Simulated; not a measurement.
# Rb2O6Tl2H2, r2SCAN: a self-consistent calculation at fixed positions

Program: an electronic-structure code (development build), plane waves with its own PAW datasets. The cell is a known structure type with other elements put in, at an estimated volume. It was generated, and needn't be a real material.

## Input

Lengths are in Å, energies in eV and positions fractional. Keys for the starting density, mixing and convergence are left out.

```yaml
crystal:
  lattice:
    - [-0.306187, 6.379261, 0.0]
    - [8.045209, 3.189631, 0.0]
    - [1.060771, 0.000911, -4.224345]
  atoms:
    - { symbol: Rb, position: [0.32784, 0.32442, 0.70458] }
    - { symbol: Rb, position: [0.67216, 0.67558, 0.29542] }
    - { symbol: O, position: [0.80039, 0.37622, 0.9043] }
    - { symbol: O, position: [0.19961, 0.62378, 0.0957] }
    - { symbol: O, position: [0.71836, 0.15088, 0.2702] }
    - { symbol: O, position: [0.28164, 0.84912, 0.7298] }
    - { symbol: O, position: [0.10068, 0.15664, 0.2655] }
    - { symbol: O, position: [0.89932, 0.84336, 0.7345] }
    - { symbol: Tl, position: [0.8801, 0.232, 0.138] }
    - { symbol: Tl, position: [0.1199, 0.768, 0.862] }
    - { symbol: H, position: [0.808599, 0.044301, 0.45357] }
    - { symbol: H, position: [0.191401, 0.955699, 0.54643] }
kpoints:
  mp_grid: { grid: [3, 3, 4], shift: [0.0, 0.5, 0.0] }
magnetization:
  spin_polarized: false
scf:
  occupations: { method: fermi_dirac }
  lower_state_search: "off"
hamiltonian:
  pseudopotentials: { kind: paw }
  xc: r2scan
basis:
  ecutwfc: 500
```

## Result

- Free energy: -32833.2363 eV per cell, -2736.1030 eV per atom (its zero depends on the PAW datasets)
- Energy extrapolated to zero smearing: -32833.1068 eV per cell
- Valence electrons: 82
- k-points at the start of the run: 19
- Spin: not polarised

Electrons near each atom are the smooth valence density's integral over a sphere (radii in Å: Rb 1.40, O 0.95, Tl 1.40, H 0.66). The spheres may overlap, only waves up to 11 Å⁻¹ are summed, and the values aren't ionic charges.

| Atom | Electrons |
|---|---|
| Rb 1 | 7.45 |
| Rb 2 | 7.45 |
| O 3 | 6.62 |
| O 4 | 6.62 |
| O 5 | 6.44 |
| O 6 | 6.44 |
| O 7 | 6.51 |
| O 8 | 6.51 |
| Tl 9 | 17.87 |
| Tl 10 | 17.87 |
| H 11 | 0.87 |
| H 12 | 0.87 |

Long-wave Fourier components of the smooth valence density, as its integral over the cell times exp(-iG·r), in electrons:

| h k l | d, Å | Re | Im |
|---|---|---|---|
| 0 1 0 | 7.943 | 2.25 | 0.00 |
| 1 0 0 | 6.017 | 19.6 | 0.00 |
| 1 1 0 | 5.827 | 20.9 | 0.00 |
| 0 0 1 | 4.224 | 13.2 | 0.00 |
| 0 1 1 | 4.174 | -22.9 | 0.00 |
| 1 -1 0 | 4.171 | -7.92 | 0.00 |
| 1 2 0 | 3.984 | -6.28 | 0.00 |
| 0 2 0 | 3.971 | -28.9 | 0.00 |
| 1 0 -1 | 3.617 | -4.91 | 0.00 |
| 1 1 1 | 3.575 | -1.27 | 0.00 |
| 0 1 -1 | 3.402 | 9.56 | 0.00 |
| 0 2 1 | 3.325 | -41.4 | 0.00 |
| 1 0 1 | 3.317 | 23.9 | 0.00 |
| 1 -1 -1 | 3.301 | -34.5 | 0.00 |

This state isn't known to be the ground state.
